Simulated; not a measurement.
# SnTl2As2S6, a composed functional: a self-consistent calculation at fixed positions

Program: an electronic-structure code (development build), plane waves with its own PAW datasets. The cell is a slab in vacuum. It was generated, and needn't be a real material.

## Input

Lengths are in Å, energies in eV and positions fractional. Keys for the starting density, mixing and convergence are left out.

```yaml
crystal:
  lattice:
    - [6.656941, 0.0, 0.0]
    - [-0.059939, -7.291058, 0.0]
    - [0.0, 0.0, 20.97757259]
  atoms:
    - { symbol: Sn, position: [0.244523, 0.000586, 0.5021866] }
    - { symbol: Tl, position: [0.744778, 0.385283, 0.40519464] }
    - { symbol: Tl, position: [0.74757, 0.615075, 0.59358553] }
    - { symbol: As, position: [0.740876, 0.921813, 0.40710027] }
    - { symbol: As, position: [0.739768, 0.065557, 0.59247398] }
    - { symbol: S, position: [0.277127, 0.766226, 0.59480536] }
    - { symbol: S, position: [0.983605, 0.770161, 0.46471547] }
    - { symbol: S, position: [0.479389, 0.759424, 0.44414319] }
    - { symbol: S, position: [0.221969, 0.236753, 0.40769501] }
    - { symbol: S, position: [0.515541, 0.223768, 0.53843707] }
    - { symbol: S, position: [0.009884, 0.223297, 0.55896505] }
kpoints:
  mp_grid: { grid: [3, 3, 1], shift: [0.5, 0.5, 0.0] }
magnetization:
  spin_polarized: false
scf:
  occupations: { method: fermi_dirac }
  lower_state_search: "off"
hamiltonian:
  pseudopotentials: { kind: paw }
  xc: { exchange: r2scan, correlation: pbesol }
efield:
  axis: 3
  dipole_correction: true
basis:
  ecutwfc: 500
```

## Result

- Free energy: -44184.7556 eV per cell, -4016.7960 eV per atom (its zero depends on the PAW datasets)
- Energy extrapolated to zero smearing: -44184.6821 eV per cell
- Valence electrons: 106
- k-points at the start of the run: 5
- Spin: not polarised

Electrons near each atom are the smooth valence density's integral over a sphere (radii in Å: Sn 1.40, Tl 1.40, As 1.40, S 1.32). The spheres may overlap, only waves up to 11 Å⁻¹ are summed, and the values aren't ionic charges.

| Atom | Electrons |
|---|---|
| Sn 1 | 12.13 |
| Tl 2 | 11.09 |
| Tl 3 | 11.10 |
| As 4 | 13.90 |
| As 5 | 13.99 |
| S 6 | 5.10 |
| S 7 | 5.28 |
| S 8 | 5.27 |
| S 9 | 5.09 |
| S 10 | 5.34 |
| S 11 | 5.31 |

Long-wave Fourier components of the smooth valence density, as its integral over the cell times exp(-iG·r), in electrons:

| h k l | d, Å | Re | Im |
|---|---|---|---|
| 0 0 1 | 20.978 | -92.2 | 0.38 |
| 0 0 2 | 10.489 | 56.6 | -0.69 |
| 0 1 0 | 7.291 | 23.7 | 1.05 |
| 0 0 3 | 6.992 | -13.7 | 0.89 |
| 0 1 1 | 6.887 | -23.6 | -0.13 |
| 0 1 -1 | 6.887 | -20.4 | -1.69 |
| 1 0 0 | 6.657 | -1.66 | 26.5 |
| 1 0 1 | 6.345 | 1.52 | -19.7 |
| 1 0 -1 | 6.345 | 1.09 | -20.3 |
| 0 1 2 | 5.987 | 18.4 | -0.78 |
| 0 1 -2 | 5.987 | 16.3 | 1.88 |
| 1 0 2 | 5.620 | -0.64 | 2.71 |
| 1 0 -2 | 5.620 | -0.13 | 3.91 |
| 0 0 4 | 5.244 | -21.1 | -0.98 |

This state isn't known to be the ground state.
